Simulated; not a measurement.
# IAu, a composed functional: a self-consistent calculation at fixed positions

Program: an electronic-structure code (development build), plane waves with its own PAW datasets. The cell is a known structure type with other elements put in, at an estimated volume. It was generated, and needn't be a real material.

## Input

Lengths are in Å, energies in eV and positions fractional. Keys for the starting density, mixing and convergence are left out.

```yaml
crystal:
  lattice:
    - [3.592148, 0.0, 0.0]
    - [0.0, 3.592148, 0.0]
    - [0.0, 0.0, 4.308062]
  atoms:
    - { symbol: I, position: [0.0, 0.0, 0.0] }
    - { symbol: Au, position: [0.5, 0.5, 0.5] }
kpoints:
  mp_grid: { grid: [5, 5, 4], shift: [0.0, 0.0, 0.0] }
magnetization:
  spin_polarized: false
scf:
  occupations: { method: fermi_dirac, width: 0.122 }
  lower_state_search: "off"
hamiltonian:
  pseudopotentials: { kind: paw }
  xc: { exchange: { rpw86: 0.86, rpbe: 0.14 }, correlation: pbe }
basis:
  ecutwfc: 420
```

## Result

- Free energy: -20778.1627 eV per cell, -10389.0814 eV per atom (its zero depends on the PAW datasets)
- Energy extrapolated to zero smearing: -20778.1285 eV per cell
- Valence electrons: 36
- k-points at the start of the run: 18
- Spin: not polarised

Electrons near each atom are the smooth valence density's integral over a sphere (radii in Å: I 1.40, Au 1.40). The spheres may overlap, only waves up to 11 Å⁻¹ are summed, and the values aren't ionic charges.

| Atom | Electrons |
|---|---|
| I 1 | 14.97 |
| Au 2 | 17.54 |

Long-wave Fourier components of the smooth valence density, as its integral over the cell times exp(-iG·r), in electrons:

| h k l | d, Å | Re | Im |
|---|---|---|---|
| 0 0 1 | 4.308 | -1.98 | 0.00 |
| 0 1 0 | 3.592 | -1.86 | 0.00 |
| 1 0 0 | 3.592 | -1.86 | 0.00 |
| 0 1 1 | 2.759 | 20.2 | 0.00 |
| 0 1 -1 | 2.759 | 20.2 | 0.00 |
| 1 0 1 | 2.759 | 20.2 | 0.00 |
| 1 0 -1 | 2.759 | 20.2 | 0.00 |
| 1 1 0 | 2.540 | 18.5 | 0.00 |
| 1 -1 0 | 2.540 | 18.5 | 0.00 |
| 1 1 1 | 2.188 | -0.93 | 0.00 |
| 1 1 -1 | 2.188 | -0.93 | 0.00 |
| 1 -1 1 | 2.188 | -0.93 | 0.00 |
| 1 -1 -1 | 2.188 | -0.93 | 0.00 |
| 0 0 2 | 2.154 | 15.1 | 0.00 |

This state isn't known to be the ground state.
